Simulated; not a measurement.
# Cu2C2O6, PBE +U: a self-consistent calculation at fixed positions

Program: an electronic-structure code (development build), plane waves with its own PAW datasets. The cell is a known structure type with other elements put in, at an estimated volume. It was generated, and needn't be a real material. It carries a charge of -1 e.

## Input

Lengths are in Å, energies in eV and positions fractional. Keys for the starting density, mixing and convergence are left out.

```yaml
crystal:
  lattice:
    - [4.68671449, 0.0, 0.0]
    - [-2.34335725, 4.05881418, 0.0]
    - [0.0, -2.70587279, 5.04686399]
  atoms:
    - { symbol: Cu, position: [0.0, 0.0, 0.0] }
    - { symbol: Cu, position: [0.5, 0.0, 0.5] }
    - { symbol: C, position: [0.25, 0.5, 0.75] }
    - { symbol: C, position: [0.75, 0.5, 0.25] }
    - { symbol: O, position: [0.528, 0.5, 0.75] }
    - { symbol: O, position: [0.25, 0.778, 0.75] }
    - { symbol: O, position: [0.972, 0.222, 0.75] }
    - { symbol: O, position: [0.472, 0.5, 0.25] }
    - { symbol: O, position: [0.75, 0.222, 0.25] }
    - { symbol: O, position: [0.028, 0.778, 0.25] }
kpoints:
  mp_grid: { grid: [5, 5, 4], shift: [0.0, 0.5, 0.5] }
magnetization:
  spin_polarized: true
scf:
  occupations: { method: fermi_dirac }
hamiltonian:
  pseudopotentials: { kind: paw }
  xc: pbe
  hubbard:
    projectors: all-electron-ortho-atomic
    sites: [{ species: Cu, l: d, u_eff: 6.1 }, { species: O, l: p, u_eff: 0.0 }]
    v: [{ species: [Cu, O], l: [d, p], v: 0.85, r_cut: 2.547 }]
total_charge: -1
basis:
  ecutwfc: 420
```

## Result

- Free energy: -17142.0095 eV per cell, -1714.2010 eV per atom (its zero depends on the PAW datasets)
- Energy extrapolated to zero smearing: -17141.9796 eV per cell
- Valence electrons: 83
- k-points at the start of the run: 30
- Spin: collinear
- Total spin moment of the cell: about 1.0 μB

Electrons near each atom are the smooth valence density's integral over a sphere (radii in Å: Cu 1.40, C 1.06, O 0.95). The spheres may overlap, only waves up to 11 Å⁻¹ are summed, and the values aren't ionic charges. The spin moments are the program's own, from other spheres that don't overlap.

| Atom | Electrons | Spin moment, μB |
|---|---|---|
| Cu 1 | 18.74 | 0.31 |
| Cu 2 | 18.74 | 0.31 |
| C 3 | 5.79 | 0.00 |
| C 4 | 5.79 | 0.00 |
| O 5 | 5.96 | 0.07 |
| O 6 | 5.97 | 0.03 |
| O 7 | 5.97 | 0.03 |
| O 8 | 5.96 | 0.07 |
| O 9 | 5.97 | 0.03 |
| O 10 | 5.97 | 0.03 |

Long-wave Fourier components of the smooth valence density, as the integral over the cell of the density times exp(-iG·r), in electrons:

| h k l | d, Å | Re | Im |
|---|---|---|---|
| 1 0 0 | 3.920 | 0.04 | 0.00 |
| 1 -1 0 | 3.920 | -0.04 | 0.00 |
| 0 1 0 | 3.577 | 20.1 | 0.00 |
| 1 0 -1 | 3.577 | 20.0 | 0.00 |
| 1 -1 1 | 3.577 | 20.0 | 0.00 |
| 0 1 -2 | 2.768 | 37.2 | 0.00 |
| 1 0 1 | 2.768 | 37.2 | 0.00 |
| 1 -1 -1 | 2.768 | 37.2 | 0.00 |
| 0 0 2 | 2.523 | -0.05 | 0.00 |
| 1 0 -2 | 2.427 | -0.05 | 0.00 |
| 1 -1 2 | 2.427 | 0.05 | 0.00 |
| 1 1 -1 | 2.343 | 19.1 | 0.00 |
| 1 -2 1 | 2.343 | 19.1 | 0.00 |
| 2 -1 0 | 2.343 | 19.1 | 0.00 |

This state isn't known to be the ground state.
